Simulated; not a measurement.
# CsBH4, PBE: a self-consistent calculation at fixed positions

Program: an electronic-structure code (development build), plane waves with its own PAW datasets. The cell is a known structure type with other elements put in, then strained and with its atoms displaced. It was generated, and needn't be a real material.

## Input

Lengths are in Å, energies in eV and positions fractional. Keys for the starting density, mixing and convergence are left out.

```yaml
crystal:
  lattice:
    - [2.797215, 2.688297, 0.025436]
    - [2.870718, -2.765144, 0.074193]
    - [-0.072566, 0.037129, -3.974059]
  atoms:
    - { symbol: Cs, position: [0.99283, 0.000905, 0.990503] }
    - { symbol: B, position: [0.495157, 0.506573, 0.504368] }
    - { symbol: H, position: [0.514394, 0.25335, 0.663145] }
    - { symbol: H, position: [0.494938, 0.744987, 0.681425] }
    - { symbol: H, position: [0.264094, 0.503246, 0.328715] }
    - { symbol: H, position: [0.737284, 0.48663, 0.341017] }
kpoints:
  mp_grid: { grid: [5, 5, 5], shift: [0.0, 0.5, 0.0] }
magnetization:
  spin_polarized: false
scf:
  occupations: { method: fermi_dirac }
  lower_state_search: "off"
hamiltonian:
  pseudopotentials: { kind: paw }
  xc: pbe
basis:
  ecutwfc: 420
```

## Result

- Free energy: -5891.2217 eV per cell, -981.8703 eV per atom (its zero depends on the PAW datasets)
- Energy extrapolated to zero smearing: -5891.2217 eV per cell
- Valence electrons: 16
- k-points at the start of the run: 63
- Spin: not polarised

Electrons near each atom are the smooth valence density's integral over a sphere (radii in Å: Cs 1.40, B 1.15, H 0.66). The spheres may overlap, only waves up to 11 Å⁻¹ are summed, and the values aren't ionic charges.

| Atom | Electrons |
|---|---|
| Cs 1 | 6.77 |
| B 2 | 3.90 |
| H 3 | 0.81 |
| H 4 | 0.85 |
| H 5 | 0.86 |
| H 6 | 0.85 |

Long-wave Fourier components of the smooth valence density, as its integral over the cell times exp(-iG·r), in electrons:

| h k l | d, Å | Re | Im |
|---|---|---|---|
| 0 1 0 | 3.981 | 0.87 | 0.01 |
| 0 0 1 | 3.972 | 0.94 | 0.36 |
| 1 0 0 | 3.877 | 0.69 | 0.19 |
| 0 1 -1 | 2.866 | 4.91 | -1.28 |
| 1 1 0 | 2.832 | 4.35 | 0.09 |
| 1 0 -1 | 2.791 | 4.62 | 1.08 |
| 0 1 1 | 2.760 | 4.42 | 1.28 |
| 1 0 1 | 2.758 | 4.39 | -0.91 |
| 1 -1 0 | 2.726 | 3.72 | 0.20 |
| 1 1 -1 | 2.345 | 0.42 | -0.01 |
| 1 1 1 | 2.268 | 0.44 | 0.10 |
| 1 -1 1 | 2.266 | 0.48 | 0.13 |
| 1 -1 -1 | 2.229 | 0.47 | 0.07 |
| 0 2 0 | 1.990 | 1.07 | -0.01 |

This state isn't known to be the ground state.
